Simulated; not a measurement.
# Tl4Ti4O12, PBE +U: a self-consistent calculation at fixed positions

Program: an electronic-structure code (development build), plane waves with its own PAW datasets. The cell is a known structure type with other elements put in, at an estimated volume. It was generated, and needn't be a real material.

## Input

Lengths are in Å, energies in eV and positions fractional. Keys for the starting density, mixing and convergence are left out.

```yaml
crystal:
  lattice:
    - [5.56948358, 0.0, 0.0]
    - [-2.7847413, 4.82332768, 0.0]
    - [-5.56948259, 3.21555179, 9.2447832]
  atoms:
    - { symbol: Tl, position: [0.0, 0.0, 0.0] }
    - { symbol: Tl, position: [0.0, 0.0, 0.5] }
    - { symbol: Tl, position: [0.5, 0.5, 0.25] }
    - { symbol: Tl, position: [0.5, 0.5, 0.75] }
    - { symbol: Ti, position: [0.22153, 0.77847, 0.332295] }
    - { symbol: Ti, position: [0.22153, 0.77847, 0.832295] }
    - { symbol: Ti, position: [0.72153, 0.27847, 0.082295] }
    - { symbol: Ti, position: [0.72153, 0.27847, 0.582295] }
    - { symbol: O, position: [0.40139, 0.06401, 0.429785] }
    - { symbol: O, position: [0.40139, 0.06401, 0.929785] }
    - { symbol: O, position: [0.93599, 0.47781, 0.429785] }
    - { symbol: O, position: [0.93599, 0.47781, 0.929785] }
    - { symbol: O, position: [0.52219, 0.59861, 0.429785] }
    - { symbol: O, position: [0.52219, 0.59861, 0.929785] }
    - { symbol: O, position: [0.43599, 0.09861, 0.179785] }
    - { symbol: O, position: [0.43599, 0.09861, 0.679785] }
    - { symbol: O, position: [0.02219, 0.56401, 0.179785] }
    - { symbol: O, position: [0.02219, 0.56401, 0.679785] }
    - { symbol: O, position: [0.90139, 0.97781, 0.179785] }
    - { symbol: O, position: [0.90139, 0.97781, 0.679785] }
kpoints:
  mp_grid: { grid: [4, 4, 2], shift: [0.0, 0.0, 0.0] }
magnetization:
  spin_polarized: true
scf:
  occupations: { method: fermi_dirac, width: 0.0134 }
hamiltonian:
  pseudopotentials: { kind: paw }
  xc: pbe
  hubbard:
    projectors: all-electron-ortho-atomic
    sites: [{ species: Ti, l: d, u_eff: 1.62 }]
basis:
  ecutwfc: 420
```

## Result

- Free energy: -62586.0892 eV per cell, -3129.3045 eV per atom (its zero depends on the PAW datasets)
- Energy extrapolated to zero smearing: -62586.0832 eV per cell
- Valence electrons: 172
- k-points at the start of the run: 20 (the crystal's symmetry wasn't imposed)
- Spin: collinear, with every site's spin moment under 0.01 μB

Electrons near each atom are the smooth valence density's integral over a sphere (radii in Å: Tl 1.40, Ti 1.40, O 0.95). The spheres may overlap, only waves up to 11 Å⁻¹ are summed, and the values aren't ionic charges.

| Atom | Electrons |
|---|---|
| Tl 1 | 11.28 |
| Tl 2 | 11.28 |
| Tl 3 | 11.28 |
| Tl 4 | 11.28 |
| Ti 5 | 11.53 |
| Ti 6 | 11.53 |
| Ti 7 | 11.53 |
| Ti 8 | 11.53 |
| O 9 | 5.68 |
| O 10 | 5.68 |
| O 11 | 5.68 |
| O 12 | 5.68 |
| O 13 | 5.68 |
| O 14 | 5.68 |
| O 15 | 5.68 |
| O 16 | 5.68 |
| O 17 | 5.68 |
| O 18 | 5.68 |
| O 19 | 5.68 |
| O 20 | 5.68 |

Long-wave Fourier components of the smooth valence density, as its integral over the cell times exp(-iG·r), in electrons:

| h k l | d, Å | Re | Im |
|---|---|---|---|
| 0 1 2 | 3.959 | -9.26 | -25.1 |
| 1 0 -2 | 3.959 | -9.26 | 25.1 |
| 1 -1 0 | 3.959 | -9.26 | -25.1 |
| 0 1 -2 | 2.815 | 37.3 | -5.62 |
| 1 0 2 | 2.815 | 37.3 | 5.62 |
| 1 -1 -4 | 2.815 | 37.3 | -5.62 |
| 1 1 0 | 2.785 | 33.4 | 0.00 |
| 1 -2 -2 | 2.785 | 33.4 | 0.00 |
| 2 -1 -2 | 2.785 | 33.4 | 0.00 |
| 1 1 2 | 2.385 | 16.4 | -13.4 |
| 1 1 -2 | 2.385 | -16.4 | -13.4 |
| 1 -2 0 | 2.385 | 16.4 | -13.4 |
| 1 -2 -4 | 2.385 | -16.4 | -13.4 |
| 2 -1 0 | 2.385 | -16.4 | 13.4 |

This state isn't known to be the ground state.
